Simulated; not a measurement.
# Ca2S2, r2SCAN: a self-consistent calculation at fixed positions

Program: an electronic-structure code (development build), plane waves with its own PAW datasets. The cell is strained, with displaced atoms. It was generated, and needn't be a real material.

## Input

Lengths are in Å, energies in eV and positions fractional. Keys for the starting density, mixing and convergence are left out.

```yaml
crystal:
  lattice:
    - [-5.570593, 2.802204, 2.786393]
    - [2.785733, -0.00666, 2.793926]
    - [2.7808, 2.794938, -0.001727]
  atoms:
    - { symbol: Ca, position: [0.931281, 0.861988, 0.102198] }
    - { symbol: Ca, position: [0.562622, 0.605674, 0.413786] }
    - { symbol: S, position: [0.263811, 0.852452, 0.629161] }
    - { symbol: S, position: [0.800451, 0.25784, 0.213295] }
kpoints:
  mp_grid: { grid: [3, 5, 5], shift: [0.5, 0.5, 0.0] }
magnetization:
  spin_polarized: false
scf:
  occupations: { method: fermi_dirac, width: 0.1192 }
  lower_state_search: "off"
hamiltonian:
  pseudopotentials: { kind: paw }
  xc: r2scan
basis:
  ecutwfc: 500
```

## Result

- Free energy: -5460.0186 eV per cell, -1365.0047 eV per atom (its zero depends on the PAW datasets)
- Energy extrapolated to zero smearing: -5460.0181 eV per cell
- Valence electrons: 32
- k-points at the start of the run: 38
- Spin: not polarised

Electrons near each atom are the smooth valence density's integral over a sphere (radii in Å: Ca 1.40, S 1.32). The spheres may overlap, only waves up to 11 Å⁻¹ are summed, and the values aren't ionic charges.

| Atom | Electrons |
|---|---|
| Ca 1 | 9.11 |
| Ca 2 | 8.54 |
| S 3 | 5.31 |
| S 4 | 5.83 |

Long-wave Fourier components of the smooth valence density, as the integral over the cell of the density times exp(-iG·r), in electrons:

| h k l | d, Å | Re | Im |
|---|---|---|---|
| 1 0 0 | 6.445 | 1.05 | 6.32 |
| 0 0 1 | 3.372 | -1.76 | -7.82 |
| 0 1 0 | 3.371 | 0.95 | 7.77 |
| 1 -1 -1 | 3.358 | -0.79 | 3.18 |
| 1 -1 0 | 3.230 | 5.59 | -1.73 |
| 2 0 0 | 3.223 | 2.52 | 2.72 |
| 1 0 -1 | 3.222 | 1.70 | 4.43 |
| 0 1 1 | 3.220 | 5.68 | -0.33 |
| 1 0 1 | 2.798 | 14.8 | 0.91 |
| 1 1 0 | 2.792 | 7.95 | -1.86 |
| 2 -1 -1 | 2.784 | 12.2 | -2.55 |
| 2 -1 0 | 2.566 | -1.89 | 0.61 |
| 1 1 1 | 2.561 | -0.69 | 5.31 |
| 2 0 -1 | 2.558 | -0.83 | 9.46 |

This state isn't known to be the ground state.
